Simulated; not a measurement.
# Rh3Gd3Pb3, r2SCAN: a self-consistent calculation at fixed positions

Program: an electronic-structure code (development build), plane waves with its own PAW datasets. The cell is a known structure type with other elements put in, at an estimated volume. It was generated, and needn't be a real material.

## Input

Lengths are in Å, energies in eV and positions fractional. Keys for the starting density, mixing and convergence are left out.

```yaml
crystal:
  lattice:
    - [7.857051, 0.0, 0.0]
    - [-3.928526, 6.804407, 0.0]
    - [0.0, 0.0, 3.888965]
  atoms:
    - { symbol: Rh, position: [0.3333, 0.6667, 0.0] }
    - { symbol: Rh, position: [0.6667, 0.3333, 0.0] }
    - { symbol: Gd, position: [0.605, 0.0, 0.5] }
    - { symbol: Gd, position: [0.395, 0.395, 0.5] }
    - { symbol: Gd, position: [0.0, 0.605, 0.5] }
    - { symbol: Pb, position: [0.26, 0.0, 0.0] }
    - { symbol: Pb, position: [0.74, 0.74, 0.0] }
    - { symbol: Pb, position: [0.0, 0.26, 0.0] }
    - { symbol: Rh, position: [0.0, 0.0, 0.5] }
kpoints:
  mp_grid: { grid: [3, 3, 5], shift: [0.0, 0.0, 0.0] }
magnetization:
  spin_polarized: false
scf:
  occupations: { method: fermi_dirac, width: 0.0112 }
  lower_state_search: standard
hamiltonian:
  pseudopotentials: { kind: paw }
  xc: r2scan
basis:
  ecutwfc: 500
```

## Result

- Free energy: -83028.9730 eV per cell, -9225.4414 eV per atom (its zero depends on the PAW datasets)
- Energy extrapolated to zero smearing: -83028.9706 eV per cell
- Valence electrons: 147
- k-points at the start of the run: 23 (the crystal's symmetry wasn't imposed)
- Spin: not polarised

Electrons near each atom are the smooth valence density's integral over a sphere (radii in Å: Rh 1.40, Gd 1.40, Pb 1.40). The spheres may overlap, only waves up to 11 Å⁻¹ are summed, and the values aren't ionic charges.

| Atom | Electrons |
|---|---|
| Rh 1 | 16.21 |
| Rh 2 | 16.21 |
| Gd 3 | 15.84 |
| Gd 4 | 15.84 |
| Gd 5 | 15.84 |
| Pb 6 | 12.18 |
| Pb 7 | 12.19 |
| Pb 8 | 12.18 |
| Rh 9 | 16.32 |

Long-wave Fourier components of the smooth valence density, as its integral over the cell times exp(-iG·r), in electrons:

| h k l | d, Å | Re | Im |
|---|---|---|---|
| 0 1 0 | 6.804 | 1.44 | 0.00 |
| 1 -1 0 | 6.804 | 1.42 | 0.00 |
| 1 0 0 | 6.804 | 1.44 | 0.00 |
| 1 -2 0 | 3.929 | 11.3 | 7.86 |
| 1 1 0 | 3.929 | 11.3 | 7.86 |
| 2 -1 0 | 3.929 | 11.3 | -7.86 |
| 0 0 1 | 3.889 | 3.12 | 0.00 |
| 0 2 0 | 3.402 | 8.97 | 0.00 |
| 2 -2 0 | 3.402 | 9.00 | 0.00 |
| 2 0 0 | 3.402 | 8.97 | 0.00 |
| 0 1 1 | 3.376 | -9.62 | 0.00 |
| 0 1 -1 | 3.376 | -9.62 | 0.00 |
| 1 -1 1 | 3.376 | -9.62 | 0.00 |
| 1 -1 -1 | 3.376 | -9.62 | 0.00 |

This state isn't known to be the ground state.
